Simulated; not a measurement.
# Mg2Ru4O6, r2SCAN: a self-consistent calculation at fixed positions

Program: an electronic-structure code (development build), plane waves with its own PAW datasets. The cell is a known structure type with other elements put in, at an estimated volume. It was generated, and needn't be a real material.

## Input

Lengths are in Å, energies in eV and positions fractional. Keys for the starting density, mixing and convergence are left out.

```yaml
crystal:
  lattice:
    - [4.039273, 0.0, 0.0]
    - [0.0, 9.4418, 0.0]
    - [0.0, 0.0, 3.22132]
  atoms:
    - { symbol: Mg, position: [0.25, 0.25, 0.369] }
    - { symbol: Mg, position: [0.75, 0.75, 0.631] }
    - { symbol: Ru, position: [0.75, 0.086, 0.82] }
    - { symbol: Ru, position: [0.75, 0.414, 0.82] }
    - { symbol: Ru, position: [0.25, 0.914, 0.18] }
    - { symbol: Ru, position: [0.25, 0.586, 0.18] }
    - { symbol: O, position: [0.75, 0.25, 0.453] }
    - { symbol: O, position: [0.25, 0.75, 0.547] }
    - { symbol: O, position: [0.25, 0.094, 0.869] }
    - { symbol: O, position: [0.25, 0.406, 0.869] }
    - { symbol: O, position: [0.75, 0.906, 0.131] }
    - { symbol: O, position: [0.75, 0.594, 0.131] }
kpoints:
  mp_grid: { grid: [5, 2, 6], shift: [0.0, 0.5, 0.5] }
magnetization:
  spin_polarized: false
scf:
  occupations: { method: fermi_dirac }
  lower_state_search: "off"
hamiltonian:
  pseudopotentials: { kind: paw }
  xc: r2scan
basis:
  ecutwfc: 500
```

## Result

- Free energy: -30820.8025 eV per cell, -2568.4002 eV per atom (its zero depends on the PAW datasets)
- Energy extrapolated to zero smearing: -30820.5425 eV per cell
- Valence electrons: 120
- k-points at the start of the run: 9
- Spin: not polarised

Electrons near each atom are the smooth valence density's integral over a sphere (radii in Å: Mg 1.40, Ru 1.40, O 0.95). The spheres may overlap, only waves up to 11 Å⁻¹ are summed, and the values aren't ionic charges.

| Atom | Electrons |
|---|---|
| Mg 1 | 9.57 |
| Mg 2 | 9.57 |
| Ru 3 | 15.60 |
| Ru 4 | 15.60 |
| Ru 5 | 15.60 |
| Ru 6 | 15.60 |
| O 7 | 5.86 |
| O 8 | 5.86 |
| O 9 | 5.85 |
| O 10 | 5.85 |
| O 11 | 5.85 |
| O 12 | 5.85 |

Long-wave Fourier components of the smooth valence density, as its integral over the cell times exp(-iG·r), in electrons:

| h k l | d, Å | Re | Im |
|---|---|---|---|
| 0 2 0 | 4.721 | 4.79 | 0.00 |
| 1 1 0 | 3.714 | 6.78 | 0.00 |
| 1 -1 0 | 3.714 | -6.78 | 0.00 |
| 0 0 1 | 3.221 | 11.0 | 0.00 |
| 0 1 1 | 3.049 | 12.3 | 0.00 |
| 0 1 -1 | 3.049 | -12.3 | 0.00 |
| 0 2 1 | 2.661 | 27.7 | 0.00 |
| 0 2 -1 | 2.661 | 27.7 | 0.00 |
| 1 0 1 | 2.518 | -25.0 | 0.00 |
| 1 0 -1 | 2.518 | 25.0 | 0.00 |
| 1 3 0 | 2.483 | 21.9 | 0.00 |
| 1 -3 0 | 2.483 | -21.9 | 0.00 |
| 1 1 1 | 2.433 | 2.55 | 0.00 |
| 1 1 -1 | 2.433 | 2.55 | 0.00 |

This state isn't known to be the ground state.
